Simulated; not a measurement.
# Rb2O6Pb, a composed functional: a self-consistent calculation at fixed positions

Program: an electronic-structure code (development build), plane waves with its own PAW datasets. The cell is a known structure type with other elements put in, at an estimated volume. It was generated, and needn't be a real material.

## Input

Lengths are in Å, energies in eV and positions fractional. Keys for the starting density, mixing and convergence are left out.

```yaml
crystal:
  lattice:
    - [0.0, 4.295105, 4.295105]
    - [4.295105, 0.0, 4.295105]
    - [4.295105, 4.295105, 0.0]
  atoms:
    - { symbol: Rb, position: [0.25, 0.25, 0.25] }
    - { symbol: Rb, position: [0.75, 0.75, 0.75] }
    - { symbol: O, position: [0.76, 0.24, 0.24] }
    - { symbol: O, position: [0.24, 0.76, 0.24] }
    - { symbol: O, position: [0.24, 0.76, 0.76] }
    - { symbol: O, position: [0.76, 0.24, 0.76] }
    - { symbol: O, position: [0.24, 0.24, 0.76] }
    - { symbol: O, position: [0.76, 0.76, 0.24] }
    - { symbol: Pb, position: [0.0, 0.0, 0.0] }
kpoints:
  mp_grid: { grid: [4, 4, 4], shift: [0.0, 0.0, 0.0] }
magnetization:
  spin_polarized: false
scf:
  occupations: { method: fermi_dirac }
  lower_state_search: "off"
hamiltonian:
  pseudopotentials: { kind: paw }
  xc: { exchange: rpw86, correlation: pbe }
basis:
  ecutwfc: 420
```

## Result

- Free energy: -22021.4244 eV per cell, -2446.8249 eV per atom (its zero depends on the PAW datasets)
- Energy extrapolated to zero smearing: -22021.1619 eV per cell
- Valence electrons: 68
- k-points at the start of the run: 8
- Spin: not polarised

Electrons near each atom are the smooth valence density's integral over a sphere (radii in Å: Rb 1.40, O 0.95, Pb 1.40). The spheres may overlap, only waves up to 11 Å⁻¹ are summed, and the values aren't ionic charges.

| Atom | Electrons |
|---|---|
| Rb 1 | 7.47 |
| Rb 2 | 7.47 |
| O 3 | 5.38 |
| O 4 | 5.38 |
| O 5 | 5.38 |
| O 6 | 5.38 |
| O 7 | 5.38 |
| O 8 | 5.38 |
| Pb 9 | 12.60 |

Long-wave Fourier components of the smooth valence density, as its integral over the cell times exp(-iG·r), in electrons:

| h k l | d, Å | Re | Im |
|---|---|---|---|
| 0 0 1 | 4.960 | 12.5 | 0.00 |
| 0 1 0 | 4.960 | 12.5 | 0.00 |
| 1 0 0 | 4.960 | 12.5 | 0.00 |
| 1 1 1 | 4.960 | 12.5 | 0.00 |
| 0 1 1 | 4.295 | 8.33 | 0.00 |
| 1 0 1 | 4.295 | 8.33 | 0.00 |
| 1 1 0 | 4.295 | 8.33 | 0.00 |
| 0 1 -1 | 3.037 | 7.20 | 0.00 |
| 1 0 -1 | 3.037 | 7.20 | 0.00 |
| 1 1 2 | 3.037 | 7.20 | 0.00 |
| 1 -1 0 | 3.037 | 7.20 | 0.00 |
| 1 2 1 | 3.037 | 7.20 | 0.00 |
| 2 1 1 | 3.037 | 7.20 | 0.00 |
| 0 1 2 | 2.590 | 5.80 | 0.00 |

This state isn't known to be the ground state.
